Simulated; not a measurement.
# Au2InYb, PBE: a self-consistent calculation at fixed positions

Program: an electronic-structure code (development build), plane waves with its own PAW datasets. The cell is a known structure type with other elements put in, then strained and with its atoms displaced. It was generated, and needn't be a real material.

## Input

Lengths are in Å, energies in eV and positions fractional. Keys for the starting density, mixing and convergence are left out.

```yaml
crystal:
  lattice:
    - [-0.000911, 3.47174, 3.46694]
    - [3.471909, -0.004482, 3.470512]
    - [3.468298, 3.4717, -0.000871]
  atoms:
    - { symbol: Au, position: [0.290501, 0.286849, 0.28128] }
    - { symbol: Au, position: [0.755762, 0.713254, 0.754786] }
    - { symbol: In, position: [0.022495, 0.012181, 0.92395] }
    - { symbol: Yb, position: [0.524088, 0.488994, 0.502293] }
kpoints:
  mp_grid: { grid: [5, 5, 5], shift: [0.0, 0.5, 0.0] }
magnetization:
  spin_polarized: true
scf:
  occupations: { method: fermi_dirac }
hamiltonian:
  pseudopotentials: { kind: paw }
  xc: pbe
basis:
  ecutwfc: 420
```

## Result

- Free energy: -45693.4717 eV per cell, -11423.3679 eV per atom (its zero depends on the PAW datasets)
- Energy extrapolated to zero smearing: -45693.4001 eV per cell
- Valence electrons: 75
- k-points at the start of the run: 63
- Spin: collinear, with every site's spin moment under 0.01 μB

Electrons near each atom are the smooth valence density's integral over a sphere (radii in Å: Au 1.40, In 1.40, Yb 1.40). The spheres may overlap, only waves up to 11 Å⁻¹ are summed, and the values aren't ionic charges.

| Atom | Electrons |
|---|---|
| Au 1 | 17.97 |
| Au 2 | 17.91 |
| In 3 | 11.55 |
| Yb 4 | 22.17 |

Long-wave Fourier components of the smooth valence density, as its integral over the cell times exp(-iG·r), in electrons:

| h k l | d, Å | Re | Im |
|---|---|---|---|
| 0 1 0 | 4.013 | -16.2 | -2.01 |
| 1 0 0 | 4.007 | -12.6 | 2.01 |
| 0 0 1 | 4.007 | -13.0 | 4.84 |
| 1 1 1 | 4.006 | 1.56 | 1.19 |
| 1 0 1 | 3.474 | 0.57 | 6.50 |
| 0 1 1 | 3.471 | 0.70 | 7.14 |
| 1 1 0 | 3.469 | 1.46 | 0.31 |
| 1 -1 0 | 2.457 | 38.8 | -6.26 |
| 0 1 -1 | 2.456 | 38.2 | 0.10 |
| 1 2 1 | 2.454 | 34.8 | -3.12 |
| 1 1 2 | 2.454 | 34.1 | -3.48 |
| 2 1 1 | 2.453 | 34.9 | -9.20 |
| 1 0 -1 | 2.453 | 38.1 | -6.10 |
| 1 -1 1 | 2.096 | -7.05 | 4.80 |

This state isn't known to be the ground state.
